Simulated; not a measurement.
# P12Ag2Pd2, a composed functional: a self-consistent calculation at fixed positions

Program: an electronic-structure code (development build), plane waves with its own PAW datasets. The cell is a known structure type with other elements put in, then strained and with its atoms displaced. It was generated, and needn't be a real material.

## Input

Lengths are in Å, energies in eV and positions fractional. Keys for the starting density, mixing and convergence are left out.

```yaml
crystal:
  lattice:
    - [2.72909, 4.911354, 0.008444]
    - [-5.597326, -0.048011, 0.021606]
    - [-2.578905, -1.410935, 10.717218]
  atoms:
    - { symbol: P, position: [0.377458, 0.942151, 0.137338] }
    - { symbol: P, position: [0.637855, 0.052021, 0.871548] }
    - { symbol: P, position: [0.03659, 0.477346, 0.367053] }
    - { symbol: P, position: [0.973775, 0.521782, 0.633941] }
    - { symbol: Ag, position: [0.490766, 0.483038, 0.499613] }
    - { symbol: P, position: [0.746944, 0.85919, 0.367098] }
    - { symbol: P, position: [0.238837, 0.137284, 0.632562] }
    - { symbol: Ag, position: [0.005885, 0.018678, 0.009701] }
    - { symbol: P, position: [0.432856, 0.158468, 0.372987] }
    - { symbol: P, position: [0.565491, 0.812743, 0.639929] }
    - { symbol: P, position: [0.978406, 0.262155, 0.134443] }
    - { symbol: P, position: [0.009206, 0.714992, 0.872457] }
    - { symbol: P, position: [0.653514, 0.547882, 0.142852] }
    - { symbol: P, position: [0.33939, 0.436568, 0.861137] }
    - { symbol: Pd, position: [0.694431, 0.217, 0.248545] }
    - { symbol: Pd, position: [0.299452, 0.781624, 0.749088] }
kpoints:
  mp_grid: { grid: [4, 4, 2], shift: [0.5, 0.0, 0.0] }
magnetization:
  spin_polarized: false
scf:
  occupations: { method: fermi_dirac }
  lower_state_search: "off"
hamiltonian:
  pseudopotentials: { kind: paw }
  xc: { exchange: r2scan, correlation: pbe }
basis:
  ecutwfc: 500
```

## Result

- Free energy: -38264.7198 eV per cell, -2391.5450 eV per atom (its zero depends on the PAW datasets)
- Energy extrapolated to zero smearing: -38264.5580 eV per cell
- Valence electrons: 134
- k-points at the start of the run: 16
- Spin: not polarised

Electrons near each atom are the smooth valence density's integral over a sphere (radii in Å: P 1.39, Ag 1.40, Pd 1.40). The spheres may overlap, only waves up to 11 Å⁻¹ are summed, and the values aren't ionic charges.

| Atom | Electrons |
|---|---|
| P 1 | 4.69 |
| P 2 | 4.51 |
| P 3 | 4.44 |
| P 4 | 4.54 |
| Ag 5 | 18.59 |
| P 6 | 4.52 |
| P 7 | 4.59 |
| Ag 8 | 18.48 |
| P 9 | 4.64 |
| P 10 | 4.71 |
| P 11 | 4.68 |
| P 12 | 4.36 |
| P 13 | 4.66 |
| P 14 | 4.48 |
| Pd 15 | 19.03 |
| Pd 16 | 18.88 |

Long-wave Fourier components of the smooth valence density, as its integral over the cell times exp(-iG·r), in electrons:

| h k l | d, Å | Re | Im |
|---|---|---|---|
| 0 0 1 | 10.713 | -0.20 | -1.28 |
| 0 0 2 | 5.356 | -2.91 | -2.21 |
| 1 0 0 | 4.850 | -10.6 | -1.56 |
| 0 1 0 | 4.814 | 5.81 | -3.49 |
| 1 -1 -1 | 4.772 | 3.68 | 2.60 |
| 1 -1 0 | 4.671 | -1.31 | 0.78 |
| 0 1 1 | 4.660 | -1.12 | -2.11 |
| 1 0 -1 | 4.641 | -0.57 | 1.08 |
| 1 0 1 | 4.224 | 58.4 | 0.97 |
| 0 1 -1 | 4.164 | 58.8 | 0.99 |
| 1 -1 -2 | 4.102 | 57.2 | 2.18 |
| 1 -1 1 | 3.917 | -4.68 | 1.47 |
| 0 1 2 | 3.882 | -5.70 | -5.35 |
| 1 0 -2 | 3.841 | 10.3 | 0.43 |

This state isn't known to be the ground state.
